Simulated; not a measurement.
# YbBiAu, PBE0: a self-consistent calculation at fixed positions

Program: an electronic-structure code (development build), plane waves with its own PAW datasets. The cell is strained, with displaced atoms. It was generated, and needn't be a real material.

## Input

Lengths are in Å, energies in eV and positions fractional. Keys for the starting density, mixing and convergence are left out.

```yaml
crystal:
  lattice:
    - [0.031421, 3.44371, 3.466462]
    - [3.419964, 0.018459, 3.479424]
    - [3.445247, 3.481956, -0.006825]
  atoms:
    - { symbol: Yb, position: [0.23717, 0.228083, 0.269083] }
    - { symbol: Bi, position: [0.516582, 0.483418, 0.496094] }
    - { symbol: Au, position: [0.001498, 0.990985, 0.991362] }
kpoints:
  mp_grid: { grid: [3, 3, 3], shift: [0, 0, 0] }
magnetization:
  spin_polarized: false
scf:
  occupations: { method: fermi_dirac }
hamiltonian:
  pseudopotentials: { kind: paw }
  xc: pbe0
basis:
  ecutwfc: 420
```

## Result

The hybrid ran on the mesh above. Its free energy and density were then corrected to a 5×5×5 mesh, by adding the change that a PBE run showed between the two meshes.

- Free energy: -39338.4238 eV per cell, -13112.8079 eV per atom (its zero depends on the PAW datasets)
- Valence electrons: 58
- k-points at the start of the run: 14
- Spin: not polarised

Electrons near each atom are the smooth valence density's integral over a sphere (radii in Å: Yb 1.40, Bi 1.40, Au 1.40). The spheres may overlap, only waves up to 11 Å⁻¹ are summed, and the values aren't ionic charges.

| Atom | Electrons |
|---|---|
| Yb 1 | 22.25 |
| Bi 2 | 12.96 |
| Au 3 | 17.79 |

Long-wave Fourier components of the smooth valence density, as its integral over the cell times exp(-iG·r), in electrons:

| h k l | d, Å | Re | Im |
|---|---|---|---|
| 0 0 1 | 4.009 | 1.83 | -18.3 |
| 1 1 1 | 3.999 | 2.19 | 20.0 |
| 0 1 0 | 3.970 | 6.77 | -18.9 |
| 1 0 0 | 3.950 | 5.74 | -17.8 |
| 1 1 0 | 3.476 | 4.78 | -3.27 |
| 1 0 1 | 3.453 | 4.36 | 0.57 |
| 0 1 1 | 3.417 | 4.14 | 2.29 |
| 0 1 -1 | 2.457 | 29.6 | 4.19 |
| 1 1 2 | 2.449 | 30.0 | 1.47 |
| 2 1 1 | 2.443 | 29.6 | 2.95 |
| 1 2 1 | 2.439 | 29.3 | 5.63 |
| 1 0 -1 | 2.434 | 29.4 | 1.48 |
| 1 -1 0 | 2.409 | 29.3 | -2.66 |
| 1 1 -1 | 2.097 | 7.13 | -11.8 |

This state isn't known to be the ground state.
